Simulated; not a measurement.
# B3BiO6, r2SCAN: a self-consistent calculation at fixed positions

Program: an electronic-structure code (development build), plane waves with its own PAW datasets. The cell is a slab in vacuum. It was generated, and needn't be a real material.

## Input

Lengths are in Å, energies in eV and positions fractional. Keys for the starting density, mixing and convergence are left out.

```yaml
crystal:
  lattice:
    - [4.30585, 0.0, 0.0]
    - [1.499382, 6.232109, 0.0]
    - [0.0, 0.0, 19.63747546]
  atoms:
    - { symbol: B, position: [0.491722, 0.601663, 0.52011036] }
    - { symbol: B, position: [0.325034, 0.317122, 0.43284586] }
    - { symbol: B, position: [0.895971, 0.790815, 0.53094076] }
    - { symbol: Bi, position: [0.261202, 0.10532, 0.56715414] }
    - { symbol: O, position: [0.426541, 0.493219, 0.44677625] }
    - { symbol: O, position: [0.803147, 0.637854, 0.50289103] }
    - { symbol: O, position: [0.245299, 0.155835, 0.46961166] }
    - { symbol: O, position: [0.757354, 0.975975, 0.54930238] }
    - { symbol: O, position: [0.249879, 0.791695, 0.53298188] }
    - { symbol: O, position: [0.521152, 0.417192, 0.56640255] }
kpoints:
  mp_grid: { grid: [4, 3, 1], shift: [0.0, 0.5, 0.0] }
magnetization:
  spin_polarized: false
scf:
  occupations: { method: fermi_dirac, width: 0.0105 }
  lower_state_search: "off"
hamiltonian:
  pseudopotentials: { kind: paw }
  xc: r2scan
efield:
  axis: 3
  dipole_correction: true
basis:
  ecutwfc: 500
```

## Result

- Free energy: -16293.5208 eV per cell, -1629.3521 eV per atom (its zero depends on the PAW datasets)
- Energy extrapolated to zero smearing: -16293.5208 eV per cell
- Valence electrons: 60
- k-points at the start of the run: 7
- Spin: not polarised

Electrons near each atom are the smooth valence density's integral over a sphere (radii in Å: B 1.15, Bi 1.40, O 0.95). The spheres may overlap, only waves up to 11 Å⁻¹ are summed, and the values aren't ionic charges.

| Atom | Electrons |
|---|---|
| B 1 | 4.74 |
| B 2 | 4.29 |
| B 3 | 5.95 |
| Bi 4 | 12.91 |
| O 5 | 5.87 |
| O 6 | 6.12 |
| O 7 | 5.92 |
| O 8 | 6.06 |
| O 9 | 6.03 |
| O 10 | 5.73 |

Long-wave Fourier components of the smooth valence density, as the integral over the cell of the density times exp(-iG·r), in electrons:

| h k l | d, Å | Re | Im |
|---|---|---|---|
| 0 0 1 | 19.637 | -56.3 | 8.25 |
| 0 0 2 | 9.819 | 46.2 | -14.6 |
| 0 0 3 | 6.546 | -32.1 | 17.8 |
| 0 1 0 | 6.232 | 3.30 | -3.17 |
| 0 1 1 | 5.940 | -2.38 | 7.43 |
| 0 1 -1 | 5.940 | -3.42 | -3.10 |
| 0 1 2 | 5.262 | 1.34 | -8.90 |
| 0 1 -2 | 5.262 | 2.30 | 9.94 |
| 0 0 4 | 4.909 | 17.1 | -17.6 |
| 0 1 3 | 4.514 | -0.82 | 7.69 |
| 0 1 -3 | 4.514 | 0.05 | -15.7 |
| 1 0 0 | 4.186 | -9.63 | -12.5 |
| 1 0 1 | 4.094 | 9.45 | 10.9 |
| 1 0 -1 | 4.094 | 8.01 | 11.8 |

This state isn't known to be the ground state.
